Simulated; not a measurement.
# Cu2S4N4C4, r2SCAN: a self-consistent calculation at fixed positions

Program: an electronic-structure code (development build), plane waves with its own PAW datasets. The cell is a known structure type with other elements put in, at an estimated volume. It was generated, and needn't be a real material.

## Input

Lengths are in Å, energies in eV and positions fractional. Keys for the starting density, mixing and convergence are left out.

```yaml
crystal:
  lattice:
    - [4.67649963, 0.0, 0.0]
    - [-0.3056901, 5.42526499, 0.0]
    - [-1.24303172, -1.82975003, 9.50745448]
  atoms:
    - { symbol: Cu, position: [0.67838, 0.18264, 0.24364] }
    - { symbol: Cu, position: [0.32162, 0.81736, 0.75636] }
    - { symbol: S, position: [0.23741, 0.86145, 0.09592] }
    - { symbol: S, position: [0.76259, 0.13855, 0.90408] }
    - { symbol: S, position: [0.1209, 0.2832, 0.62518] }
    - { symbol: S, position: [0.8791, 0.7168, 0.37482] }
    - { symbol: "N", position: [0.3627, 0.4093, 0.15043] }
    - { symbol: "N", position: [0.6373, 0.5907, 0.84957] }
    - { symbol: "N", position: [0.4208, 0.2229, 0.40715] }
    - { symbol: "N", position: [0.5792, 0.7771, 0.59285] }
    - { symbol: C, position: [0.3161, 0.598, 0.12839] }
    - { symbol: C, position: [0.6839, 0.402, 0.87161] }
    - { symbol: C, position: [0.3003, 0.2494, 0.49937] }
    - { symbol: C, position: [0.6997, 0.7506, 0.50063] }
kpoints:
  mp_grid: { grid: [4, 4, 2], shift: [0.0, 0.5, 0.5] }
magnetization:
  spin_polarized: false
scf:
  occupations: { method: fermi_dirac }
  lower_state_search: "off"
hamiltonian:
  pseudopotentials: { kind: paw }
  xc: r2scan
basis:
  ecutwfc: 500
```

## Result

- Free energy: -19422.8134 eV per cell, -1387.3438 eV per atom (its zero depends on the PAW datasets)
- Energy extrapolated to zero smearing: -19422.6362 eV per cell
- Valence electrons: 98
- k-points at the start of the run: 16
- Spin: not polarised

Electrons near each atom are the smooth valence density's integral over a sphere (radii in Å: Cu 1.40, S 1.32, N 1.02, C 1.06). The spheres may overlap, only waves up to 11 Å⁻¹ are summed, and the values aren't ionic charges.

| Atom | Electrons |
|---|---|
| Cu 1 | 17.99 |
| Cu 2 | 17.99 |
| S 3 | 5.71 |
| S 4 | 5.71 |
| S 5 | 5.73 |
| S 6 | 5.73 |
| N 7 | 5.46 |
| N 8 | 5.46 |
| N 9 | 5.47 |
| N 10 | 5.47 |
| C 11 | 5.20 |
| C 12 | 5.20 |
| C 13 | 5.21 |
| C 14 | 5.21 |

Long-wave Fourier components of the smooth valence density, as the integral over the cell of the density times exp(-iG·r), in electrons:

| h k l | d, Å | Re | Im |
|---|---|---|---|
| 0 0 1 | 9.508 | -2.00 | 0.00 |
| 0 1 0 | 5.327 | 6.83 | 0.00 |
| 0 1 -1 | 5.074 | 24.3 | 0.00 |
| 0 0 2 | 4.754 | -23.7 | 0.00 |
| 1 0 0 | 4.623 | -25.4 | 0.00 |
| 1 0 -1 | 4.407 | -18.7 | 0.00 |
| 0 1 1 | 4.313 | -29.3 | 0.00 |
| 1 0 1 | 3.946 | 16.4 | 0.00 |
| 0 1 -2 | 3.936 | -10.7 | 0.00 |
| 1 -1 0 | 3.641 | -18.6 | 0.00 |
| 1 0 -2 | 3.574 | 26.5 | 0.00 |
| 1 -1 1 | 3.422 | -16.3 | 0.00 |
| 1 1 -1 | 3.413 | -14.2 | 0.00 |
| 1 -1 -1 | 3.379 | -4.57 | 0.00 |

This state isn't known to be the ground state.
